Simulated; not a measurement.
# SeBi2Be5, PBE: a self-consistent calculation at fixed positions

Program: an electronic-structure code (development build), plane waves with its own PAW datasets. The cell is a crystal's, with a point defect. It was generated, and needn't be a real material.

## Input

Lengths are in Å, energies in eV and positions fractional. Keys for the starting density, mixing and convergence are left out.

```yaml
crystal:
  lattice:
    - [-0.044627, 3.981275, 3.825586]
    - [4.042448, -0.126086, 3.907045]
    - [3.94046, 3.960746, -0.024098]
  atoms:
    - { symbol: Se, position: [0.989071, 0.00498, 0.005982] }
    - { symbol: Bi, position: [0.254054, 0.244465, 0.22298] }
    - { symbol: Bi, position: [0.78, 0.73864, 0.700873] }
    - { symbol: Be, position: [0.754698, 0.254228, 0.293708] }
    - { symbol: Be, position: [0.233928, 0.778213, 0.251103] }
    - { symbol: Be, position: [0.268923, 0.758435, 0.745923] }
    - { symbol: Be, position: [0.787738, 0.27508, 0.709564] }
    - { symbol: Be, position: [0.738562, 0.769824, 0.249835] }
kpoints:
  mp_grid: { grid: [4, 4, 4], shift: [0.0, 0.5, 0.0] }
magnetization:
  spin_polarized: false
scf:
  occupations: { method: fermi_dirac }
  lower_state_search: "off"
hamiltonian:
  pseudopotentials: { kind: paw }
  xc: pbe
basis:
  ecutwfc: 420
```

## Result

- Free energy: -30718.7669 eV per cell, -3839.8459 eV per atom (its zero depends on the PAW datasets)
- Energy extrapolated to zero smearing: -30718.7338 eV per cell
- Valence electrons: 56
- k-points at the start of the run: 32
- Spin: not polarised

Electrons near each atom are the smooth valence density's integral over a sphere (radii in Å: Se 1.40, Bi 1.40, Be 1.31). The spheres may overlap, only waves up to 11 Å⁻¹ are summed, and the values aren't ionic charges.

| Atom | Electrons |
|---|---|
| Se 1 | 15.84 |
| Bi 2 | 13.03 |
| Bi 3 | 13.08 |
| Be 4 | 1.82 |
| Be 5 | 2.11 |
| Be 6 | 1.90 |
| Be 7 | 2.01 |
| Be 8 | 2.29 |

Long-wave Fourier components of the smooth valence density, as its integral over the cell times exp(-iG·r), in electrons:

| h k l | d, Å | Re | Im |
|---|---|---|---|
| 0 1 0 | 4.706 | 13.1 | 0.73 |
| 1 0 0 | 4.578 | 15.2 | 1.86 |
| 0 0 1 | 4.551 | 11.0 | -2.01 |
| 1 1 1 | 4.514 | 13.2 | 1.20 |
| 1 0 1 | 4.031 | -6.73 | -2.76 |
| 0 1 1 | 4.011 | -5.82 | -6.62 |
| 1 1 0 | 3.877 | -4.79 | 0.99 |
| 1 -1 0 | 2.896 | 24.2 | -1.33 |
| 0 1 -1 | 2.832 | 24.6 | -2.16 |
| 1 2 1 | 2.807 | 24.3 | 3.25 |
| 1 1 2 | 2.793 | 22.6 | 5.91 |
| 1 0 -1 | 2.769 | 23.3 | -3.91 |
| 2 1 1 | 2.758 | 24.1 | 1.73 |
| 1 -1 1 | 2.467 | 9.92 | 0.27 |

This state isn't known to be the ground state.
